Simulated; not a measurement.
# O3ZnN, r2SCAN: a self-consistent calculation at fixed positions

Program: an electronic-structure code (development build), plane waves with its own PAW datasets. The cell is a known structure type with other elements put in, then strained and with its atoms displaced. It was generated, and needn't be a real material.

## Input

Lengths are in Å, energies in eV and positions fractional. Keys for the starting density, mixing and convergence are left out.

```yaml
crystal:
  lattice:
    - [3.446498, -0.079485, 0.037367]
    - [-0.079485, 3.642099, -0.08807]
    - [0.037367, -0.08807, 3.627451]
  atoms:
    - { symbol: O, position: [0.95753, 0.532179, 0.475875] }
    - { symbol: O, position: [0.536491, 0.013776, 0.485616] }
    - { symbol: O, position: [0.495411, 0.524968, 0.992036] }
    - { symbol: Zn, position: [0.986629, 0.035094, 0.974859] }
    - { symbol: "N", position: [0.539432, 0.482847, 0.502385] }
kpoints:
  mp_grid: { grid: [5, 5, 5], shift: [0.0, 0.5, 0.0] }
magnetization:
  spin_polarized: false
scf:
  occupations: { method: fermi_dirac }
  lower_state_search: "off"
hamiltonian:
  pseudopotentials: { kind: paw }
  xc: r2scan
basis:
  ecutwfc: 500
```

## Result

- Free energy: -5404.8814 eV per cell, -1080.9763 eV per atom (its zero depends on the PAW datasets)
- Energy extrapolated to zero smearing: -5404.8442 eV per cell
- Valence electrons: 35
- k-points at the start of the run: 63
- Spin: not polarised

Electrons near each atom are the smooth valence density's integral over a sphere (radii in Å: O 0.95, Zn 1.40, N 1.02). The spheres may overlap, only waves up to 11 Å⁻¹ are summed, and the values aren't ionic charges.

| Atom | Electrons |
|---|---|
| O 1 | 5.67 |
| O 2 | 5.50 |
| O 3 | 5.48 |
| Zn 4 | 10.64 |
| N 5 | 4.75 |

Long-wave Fourier components of the smooth valence density, as its integral over the cell times exp(-iG·r), in electrons:

| h k l | d, Å | Re | Im |
|---|---|---|---|
| 0 1 0 | 3.636 | 0.73 | -1.03 |
| 0 0 1 | 3.624 | 0.76 | 0.55 |
| 1 0 0 | 3.443 | 0.82 | 3.68 |
| 0 1 -1 | 2.630 | 5.75 | -2.41 |
| 1 -1 0 | 2.557 | 6.16 | 1.01 |
| 1 0 1 | 2.521 | 6.24 | -1.14 |
| 0 1 1 | 2.508 | 6.20 | -0.05 |
| 1 0 -1 | 2.472 | 5.91 | -2.56 |
| 1 1 0 | 2.447 | 6.18 | -0.80 |
| 1 -1 1 | 2.138 | 13.1 | 6.18 |
| 1 1 -1 | 2.045 | 13.2 | -3.76 |
| 1 -1 -1 | 2.044 | 13.5 | 2.20 |
| 1 1 1 | 2.011 | 13.4 | 0.11 |
| 0 2 0 | 1.818 | 14.4 | -4.46 |

This state isn't known to be the ground state.
